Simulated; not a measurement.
# CeSi2Nb2C, r2SCAN: a self-consistent calculation at fixed positions

Program: an electronic-structure code (development build), plane waves with its own PAW datasets. The cell is a known structure type with other elements put in, at an estimated volume. It was generated, and needn't be a real material.

## Input

Lengths are in Å, energies in eV and positions fractional. Keys for the starting density, mixing and convergence are left out.

```yaml
crystal:
  lattice:
    - [4.188768, 0.0, 0.0]
    - [0.0, 4.188768, 0.0]
    - [0.0, 0.0, 5.517194]
  atoms:
    - { symbol: Ce, position: [0.0, 0.0, 0.0] }
    - { symbol: Si, position: [0.5, 0.5, 0.224] }
    - { symbol: Si, position: [0.5, 0.5, 0.776] }
    - { symbol: Nb, position: [0.0, 0.5, 0.5] }
    - { symbol: Nb, position: [0.5, 0.0, 0.5] }
    - { symbol: C, position: [0.0, 0.0, 0.5] }
kpoints:
  mp_grid: { grid: [4, 4, 3], shift: [0.5, 0.5, 0.5] }
magnetization:
  spin_polarized: false
scf:
  occupations: { method: fermi_dirac }
  lower_state_search: standard
hamiltonian:
  pseudopotentials: { kind: paw }
  xc: r2scan
basis:
  ecutwfc: 500
```

## Result

- Free energy: -17250.2477 eV per cell, -2875.0413 eV per atom (its zero depends on the PAW datasets)
- Energy extrapolated to zero smearing: -17250.1589 eV per cell
- Valence electrons: 50
- k-points at the start of the run: 6
- Spin: not polarised

Electrons near each atom are the smooth valence density's integral over a sphere (radii in Å: Ce 1.40, Si 1.40, Nb 1.40, C 1.06). The spheres may overlap, only waves up to 11 Å⁻¹ are summed, and the values aren't ionic charges.

| Atom | Electrons |
|---|---|
| Ce 1 | 9.31 |
| Si 2 | 3.71 |
| Si 3 | 3.71 |
| Nb 4 | 11.86 |
| Nb 5 | 11.86 |
| C 6 | 4.09 |

Long-wave Fourier components of the smooth valence density, as its integral over the cell times exp(-iG·r), in electrons:

| h k l | d, Å | Re | Im |
|---|---|---|---|
| 0 0 1 | 5.517 | -14.9 | 0.00 |
| 0 1 0 | 4.189 | 5.86 | 0.00 |
| 1 0 0 | 4.189 | 5.86 | 0.00 |
| 0 1 1 | 3.336 | 2.25 | 0.00 |
| 0 1 -1 | 3.336 | 2.25 | 0.00 |
| 1 0 1 | 3.336 | 2.25 | 0.00 |
| 1 0 -1 | 3.336 | 2.25 | 0.00 |
| 1 1 0 | 2.962 | -4.52 | 0.00 |
| 1 -1 0 | 2.962 | -4.52 | 0.00 |
| 0 0 2 | 2.759 | 16.8 | 0.00 |
| 1 1 1 | 2.610 | 13.0 | 0.00 |
| 1 1 -1 | 2.610 | 13.0 | 0.00 |
| 1 -1 1 | 2.610 | 13.0 | 0.00 |
| 1 -1 -1 | 2.610 | 13.0 | 0.00 |

This state isn't known to be the ground state.
